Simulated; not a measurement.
# Ge2YNi2, r2SCAN: a self-consistent calculation at fixed positions

Program: an electronic-structure code (development build), plane waves with its own PAW datasets. The cell is a known structure type with other elements put in, at an estimated volume. It was generated, and needn't be a real material.

## Input

Lengths are in Å, energies in eV and positions fractional. Keys for the starting density, mixing and convergence are left out.

```yaml
crystal:
  lattice:
    - [0.0, 4.152054, 0.0]
    - [4.152054, 0.0, 0.0]
    - [2.076027, 2.076027, -4.840493]
  atoms:
    - { symbol: Ge, position: [0.375, 0.375, 0.25] }
    - { symbol: Ge, position: [0.625, 0.625, 0.75] }
    - { symbol: "Y", position: [0.0, 0.0, 0.0] }
    - { symbol: Ni, position: [0.75, 0.25, 0.5] }
    - { symbol: Ni, position: [0.25, 0.75, 0.5] }
kpoints:
  mp_grid: { grid: [5, 5, 4], shift: [0.0, 0.0, 0.5] }
magnetization:
  spin_polarized: false
scf:
  occupations: { method: gaussian, width: 0.1796 }
  lower_state_search: "off"
hamiltonian:
  pseudopotentials: { kind: paw }
  xc: r2scan
basis:
  ecutwfc: 500
```

## Result

- Free energy: -24159.5634 eV per cell, -4831.9127 eV per atom (its zero depends on the PAW datasets)
- Energy extrapolated to zero smearing: -24159.5389 eV per cell
- Valence electrons: 75
- k-points at the start of the run: 30
- Spin: not polarised

Electrons near each atom are the smooth valence density's integral over a sphere (radii in Å: Ge 1.40, Y 1.40, Ni 1.38). The spheres may overlap, only waves up to 11 Å⁻¹ are summed, and the values aren't ionic charges.

| Atom | Electrons |
|---|---|
| Ge 1 | 13.31 |
| Ge 2 | 13.31 |
| Y 3 | 8.89 |
| Ni 4 | 17.83 |
| Ni 5 | 17.83 |

Long-wave Fourier components of the smooth valence density, as its integral over the cell times exp(-iG·r), in electrons:

| h k l | d, Å | Re | Im |
|---|---|---|---|
| 0 0 1 | 4.840 | -24.3 | 0.00 |
| 0 1 0 | 3.816 | -8.86 | 0.00 |
| 0 1 1 | 3.816 | -8.86 | 0.00 |
| 1 0 0 | 3.816 | -8.86 | 0.00 |
| 1 0 1 | 3.816 | -8.86 | 0.00 |
| 1 1 1 | 2.936 | -2.89 | 0.00 |
| 1 -1 0 | 2.936 | -2.89 | 0.00 |
| 0 1 2 | 2.548 | 16.6 | 0.00 |
| 0 1 -1 | 2.548 | 16.6 | 0.00 |
| 1 0 2 | 2.548 | 16.6 | 0.00 |
| 1 0 -1 | 2.548 | 16.6 | 0.00 |
| 1 1 0 | 2.510 | 28.9 | 0.00 |
| 1 1 2 | 2.510 | 28.9 | 0.00 |
| 1 -1 1 | 2.510 | 28.9 | 0.00 |

This state isn't known to be the ground state.
